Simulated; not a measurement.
# Rb3BTm, r2SCAN: a self-consistent calculation at fixed positions

Program: an electronic-structure code (development build), plane waves with its own PAW datasets. The cell is a known structure type with other elements put in, then strained and with its atoms displaced. It was generated, and needn't be a real material.

## Input

Lengths are in Å, energies in eV and positions fractional. Keys for the starting density, mixing and convergence are left out.

```yaml
crystal:
  lattice:
    - [5.467488, 0.016687, 0.055042]
    - [0.016687, 5.445673, -0.025721]
    - [0.055042, -0.025721, 5.419371]
  atoms:
    - { symbol: Rb, position: [0.918996, 0.536495, 0.505875] }
    - { symbol: Rb, position: [0.539057, 0.028666, 0.465262] }
    - { symbol: Rb, position: [0.520071, 0.549756, 0.004333] }
    - { symbol: B, position: [0.495312, 0.498677, 0.482112] }
    - { symbol: Tm, position: [0.003489, 0.00051, 0.986442] }
kpoints:
  mp_grid: { grid: [4, 4, 4], shift: [0.5, 0.5, 0.0] }
magnetization:
  spin_polarized: false
scf:
  occupations: { method: gaussian, width: 0.0149 }
  lower_state_search: standard
hamiltonian:
  pseudopotentials: { kind: paw }
  xc: r2scan
basis:
  ecutwfc: 500
```

## Result

- Free energy: -22903.9303 eV per cell, -4580.7861 eV per atom (its zero depends on the PAW datasets)
- Energy extrapolated to zero smearing: -22903.9259 eV per cell
- Valence electrons: 53
- k-points at the start of the run: 32
- Spin: not polarised

Electrons near each atom are the smooth valence density's integral over a sphere (radii in Å: Rb 1.40, B 1.15, Tm 1.40). The spheres may overlap, only waves up to 11 Å⁻¹ are summed, and the values aren't ionic charges.

| Atom | Electrons |
|---|---|
| Rb 1 | 7.63 |
| Rb 2 | 7.59 |
| Rb 3 | 7.59 |
| B 4 | 2.44 |
| Tm 5 | 20.88 |

Long-wave Fourier components of the smooth valence density, as its integral over the cell times exp(-iG·r), in electrons:

| h k l | d, Å | Re | Im |
|---|---|---|---|
| 1 0 0 | 5.467 | 9.96 | 5.24 |
| 0 1 0 | 5.445 | 11.0 | 2.31 |
| 0 0 1 | 5.418 | 10.7 | 0.03 |
| 1 0 1 | 3.888 | 15.0 | -0.34 |
| 1 1 0 | 3.870 | 14.6 | -1.88 |
| 0 1 -1 | 3.859 | 14.9 | 0.77 |
| 1 -1 0 | 3.846 | 15.7 | -2.49 |
| 0 1 1 | 3.823 | 14.4 | 1.83 |
| 1 0 -1 | 3.810 | 14.5 | -6.58 |
| 1 -1 1 | 3.168 | 26.9 | 5.11 |
| 1 1 1 | 3.161 | 27.3 | -1.02 |
| 1 1 -1 | 3.138 | 26.3 | -4.63 |
| 1 -1 -1 | 3.106 | 26.1 | 1.19 |
| 2 0 0 | 2.733 | 24.9 | -0.34 |

This state isn't known to be the ground state.
